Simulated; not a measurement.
# Mn4Fe4O12, PBE +U: a self-consistent calculation at fixed positions

Program: an electronic-structure code (development build), plane waves with its own PAW datasets. The cell is a known structure type with other elements put in, at an estimated volume. It was generated, and needn't be a real material.

## Input

Lengths are in Å, energies in eV and positions fractional. Keys for the starting density, mixing and convergence are left out.

```yaml
crystal:
  lattice:
    - [7.68781847, -4.90135675, 0.0]
    - [2.56260616, 4.90135675, 0.0]
    - [0.0, 0.0, -5.17115619]
  atoms:
    - { symbol: Mn, position: [0.28665, 0.14005, 0.0], spin: 4.5 }
    - { symbol: Mn, position: [0.78665, 0.64005, 0.0], spin: -4.5 }
    - { symbol: Mn, position: [0.21335, 0.35995, 0.5], spin: 4.5 }
    - { symbol: Mn, position: [0.71335, 0.85995, 0.5], spin: -4.5 }
    - { symbol: Fe, position: [0.4657, 0.6029, 0.989], spin: 4.0 }
    - { symbol: Fe, position: [0.9657, 0.1029, 0.989], spin: -4.0 }
    - { symbol: Fe, position: [0.0343, 0.8971, 0.489], spin: 4.0 }
    - { symbol: Fe, position: [0.5343, 0.3971, 0.489], spin: -4.0 }
    - { symbol: O, position: [0.12165, 0.11165, 0.736] }
    - { symbol: O, position: [0.62165, 0.61165, 0.736] }
    - { symbol: O, position: [0.37835, 0.38835, 0.236] }
    - { symbol: O, position: [0.87835, 0.88835, 0.236] }
    - { symbol: O, position: [0.38335, 0.37335, 0.736] }
    - { symbol: O, position: [0.88335, 0.87335, 0.736] }
    - { symbol: O, position: [0.11665, 0.12665, 0.236] }
    - { symbol: O, position: [0.61665, 0.62665, 0.236] }
    - { symbol: O, position: [0.3835, 0.8495, 0.975] }
    - { symbol: O, position: [0.8835, 0.3495, 0.975] }
    - { symbol: O, position: [0.1165, 0.6505, 0.475] }
    - { symbol: O, position: [0.6165, 0.1505, 0.475] }
kpoints:
  mp_grid: { grid: [2, 3, 4], shift: [0.5, 0.5, 0.5] }
magnetization:
  spin_polarized: true
scf:
  occupations: { method: fermi_dirac }
hamiltonian:
  pseudopotentials: { kind: paw }
  xc: pbe
  hubbard:
    projectors: atomic
    sites:
      - { species: Fe, l: d, u_eff: 3.12 }
      - { species: Mn, l: d, u_eff: 5.41 }
basis:
  ecutwfc: 420
```

## Result

- Free energy: -40302.4203 eV per cell, -2015.1210 eV per atom (its zero depends on the PAW datasets)
- Energy extrapolated to zero smearing: -40302.3129 eV per cell
- Valence electrons: 196
- k-points at the start of the run: 12 (the crystal's symmetry wasn't imposed)
- Spin: collinear
- Total spin moment of the cell: about 0.0 μB

Electrons near each atom are the smooth valence density's integral over a sphere (radii in Å: Mn 1.40, Fe 1.40, O 0.95). The spheres may overlap, only waves up to 11 Å⁻¹ are summed, and the values aren't ionic charges. The spin moments are the program's own, from other spheres that don't overlap.

| Atom | Electrons | Spin moment, μB |
|---|---|---|
| Mn 1 | 14.90 | 3.65 |
| Mn 2 | 14.90 | 3.65 |
| Mn 3 | 14.90 | -3.65 |
| Mn 4 | 14.90 | -3.65 |
| Fe 5 | 17.41 | -2.94 |
| Fe 6 | 17.41 | -2.94 |
| Fe 7 | 17.41 | 2.94 |
| Fe 8 | 17.41 | 2.94 |
| O 9 | 5.80 | 0.00 |
| O 10 | 5.80 | 0.00 |
| O 11 | 5.80 | 0.00 |
| O 12 | 5.80 | 0.00 |
| O 13 | 5.80 | 0.00 |
| O 14 | 5.80 | 0.00 |
| O 15 | 5.80 | 0.00 |
| O 16 | 5.80 | 0.00 |
| O 17 | 5.81 | -0.30 |
| O 18 | 5.81 | -0.30 |
| O 19 | 5.81 | 0.30 |
| O 20 | 5.81 | 0.30 |

Long-wave Fourier components of the smooth valence density, as the integral over the cell of the density times exp(-iG·r), in electrons:

| h k l | d, Å | Re | Im |
|---|---|---|---|
| 1 -1 0 | 4.901 | 87.8 | 0.00 |
| 1 1 0 | 4.542 | 9.75 | 0.00 |
| 2 0 0 | 4.542 | 9.75 | 0.00 |
| 1 -1 1 | 3.557 | -0.71 | 5.64 |
| 1 -1 -1 | 3.557 | 0.71 | 5.64 |
| 1 1 1 | 3.413 | 4.34 | -58.6 |
| 1 1 -1 | 3.413 | -4.34 | -58.6 |
| 2 0 1 | 3.413 | -4.34 | 58.6 |
| 2 0 -1 | 3.413 | 4.34 | 58.6 |
| 0 2 0 | 2.755 | 1.32 | 0.00 |
| 3 -1 0 | 2.755 | 1.32 | 0.00 |
| 0 0 2 | 2.586 | 61.4 | 4.89 |
| 3 1 0 | 2.563 | 62.1 | 0.00 |
| 2 -2 0 | 2.451 | 29.1 | 0.00 |

This state isn't known to be the ground state.
